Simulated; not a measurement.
# Ru3Er, LDA: a self-consistent calculation at fixed positions

Program: an electronic-structure code (development build), plane waves with its own PAW datasets. The cell is a known structure type with other elements put in, at an estimated volume. It was generated, and needn't be a real material.

## Input

Lengths are in Å, energies in eV and positions fractional. Keys for the starting density, mixing and convergence are left out.

```yaml
crystal:
  lattice:
    - [4.07370963, 0.0, 0.0]
    - [0.0, 4.07370963, 0.0]
    - [0.0, 0.0, 4.07370963]
  atoms:
    - { symbol: Ru, position: [0.0, 0.5, 0.5] }
    - { symbol: Ru, position: [0.5, 0.0, 0.5] }
    - { symbol: Ru, position: [0.5, 0.5, 0.0] }
    - { symbol: Er, position: [0.0, 0.0, 0.0] }
kpoints:
  mp_grid: { grid: [5, 5, 5], shift: [0.0, 0.0, 0.0] }
magnetization:
  spin_polarized: false
scf:
  occupations: { method: methfessel_paxton, width: 0.1617 }
  lower_state_search: "off"
hamiltonian:
  pseudopotentials: { kind: paw }
  xc: lda
basis:
  ecutwfc: 420
```

## Result

- Free energy: -29135.2342 eV per cell, -7283.8086 eV per atom (its zero depends on the PAW datasets)
- Energy extrapolated to zero smearing: -29135.2386 eV per cell
- Valence electrons: 70
- k-points at the start of the run: 10
- Spin: not polarised

Electrons near each atom are the smooth valence density's integral over a sphere (radii in Å: Ru 1.40, Er 1.40). The spheres may overlap, only waves up to 11 Å⁻¹ are summed, and the values aren't ionic charges.

| Atom | Electrons |
|---|---|
| Ru 1 | 15.04 |
| Ru 2 | 15.04 |
| Ru 3 | 15.04 |
| Er 4 | 20.38 |

Long-wave Fourier components of the smooth valence density, as its integral over the cell times exp(-iG·r), in electrons:

| h k l | d, Å | Re | Im |
|---|---|---|---|
| 0 0 1 | 4.074 | 5.19 | 0.00 |
| 0 1 0 | 4.074 | 5.19 | 0.00 |
| 1 0 0 | 4.074 | 5.19 | 0.00 |
| 0 1 1 | 2.881 | 4.87 | 0.00 |
| 0 1 -1 | 2.881 | 4.87 | 0.00 |
| 1 0 1 | 2.881 | 4.87 | 0.00 |
| 1 0 -1 | 2.881 | 4.87 | 0.00 |
| 1 1 0 | 2.881 | 4.87 | 0.00 |
| 1 -1 0 | 2.881 | 4.87 | 0.00 |
| 1 1 1 | 2.352 | 33.9 | 0.00 |
| 1 1 -1 | 2.352 | 33.9 | 0.00 |
| 1 -1 1 | 2.352 | 33.9 | 0.00 |
| 1 -1 -1 | 2.352 | 33.9 | 0.00 |
| 0 0 2 | 2.037 | 28.1 | 0.00 |

This state isn't known to be the ground state.
